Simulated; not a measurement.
# Nd2Pd2P2, PBE: a self-consistent calculation at fixed positions

Program: an electronic-structure code (development build), plane waves with its own PAW datasets. The cell is strained, with displaced atoms. It was generated, and needn't be a real material.

## Input

Lengths are in Å, energies in eV and positions fractional. Keys for the starting density, mixing and convergence are left out.

```yaml
crystal:
  lattice:
    - [2.045373, 3.743651, 0.012324]
    - [-2.166766, 3.813737, -0.029141]
    - [0.075448, -0.017666, 7.868302]
  atoms:
    - { symbol: Nd, position: [0.016146, 0.979793, 0.505213] }
    - { symbol: Nd, position: [0.952696, 0.066696, 0.976871] }
    - { symbol: Pd, position: [0.662368, 0.650231, 0.765854] }
    - { symbol: Pd, position: [0.287851, 0.375656, 0.257635] }
    - { symbol: P, position: [0.310451, 0.334577, 0.753209] }
    - { symbol: P, position: [0.660461, 0.678541, 0.237489] }
kpoints:
  mp_grid: { grid: [5, 5, 3], shift: [0.0, 0.0, 0.5] }
magnetization:
  spin_polarized: false
scf:
  occupations: { method: fermi_dirac }
  lower_state_search: "off"
hamiltonian:
  pseudopotentials: { kind: paw }
  xc: pbe
basis:
  ecutwfc: 420
```

## Result

- Free energy: -30122.7363 eV per cell, -5020.4560 eV per atom (its zero depends on the PAW datasets)
- Energy extrapolated to zero smearing: -30122.1111 eV per cell
- Valence electrons: 74
- k-points at the start of the run: 38
- Spin: not polarised

Electrons near each atom are the smooth valence density's integral over a sphere (radii in Å: Nd 1.40, Pd 1.40, P 1.39). The spheres may overlap, only waves up to 11 Å⁻¹ are summed, and the values aren't ionic charges.

| Atom | Electrons |
|---|---|
| Nd 1 | 11.48 |
| Nd 2 | 11.55 |
| Pd 3 | 17.52 |
| Pd 4 | 17.44 |
| P 5 | 4.72 |
| P 6 | 4.64 |

Long-wave Fourier components of the smooth valence density, as its integral over the cell times exp(-iG·r), in electrons:

| h k l | d, Å | Re | Im |
|---|---|---|---|
| 0 0 1 | 7.867 | 1.19 | 2.11 |
| 0 0 2 | 3.934 | -15.9 | 5.69 |
| 1 1 0 | 3.777 | 1.35 | -1.89 |
| 0 1 0 | 3.729 | -4.25 | -0.83 |
| 1 0 0 | 3.627 | 3.35 | -0.28 |
| 1 1 -1 | 3.410 | -19.4 | -5.83 |
| 1 1 1 | 3.400 | 18.6 | -0.05 |
| 0 1 -1 | 3.395 | 13.7 | -5.11 |
| 0 1 1 | 3.345 | -15.7 | 0.28 |
| 1 0 1 | 3.313 | -20.2 | 2.69 |
| 1 0 -1 | 3.276 | 18.2 | 6.57 |
| 0 1 -2 | 2.733 | 25.8 | -1.79 |
| 1 1 -2 | 2.730 | 21.3 | 0.13 |
| 1 1 2 | 2.719 | 23.3 | 0.12 |

This state isn't known to be the ground state.
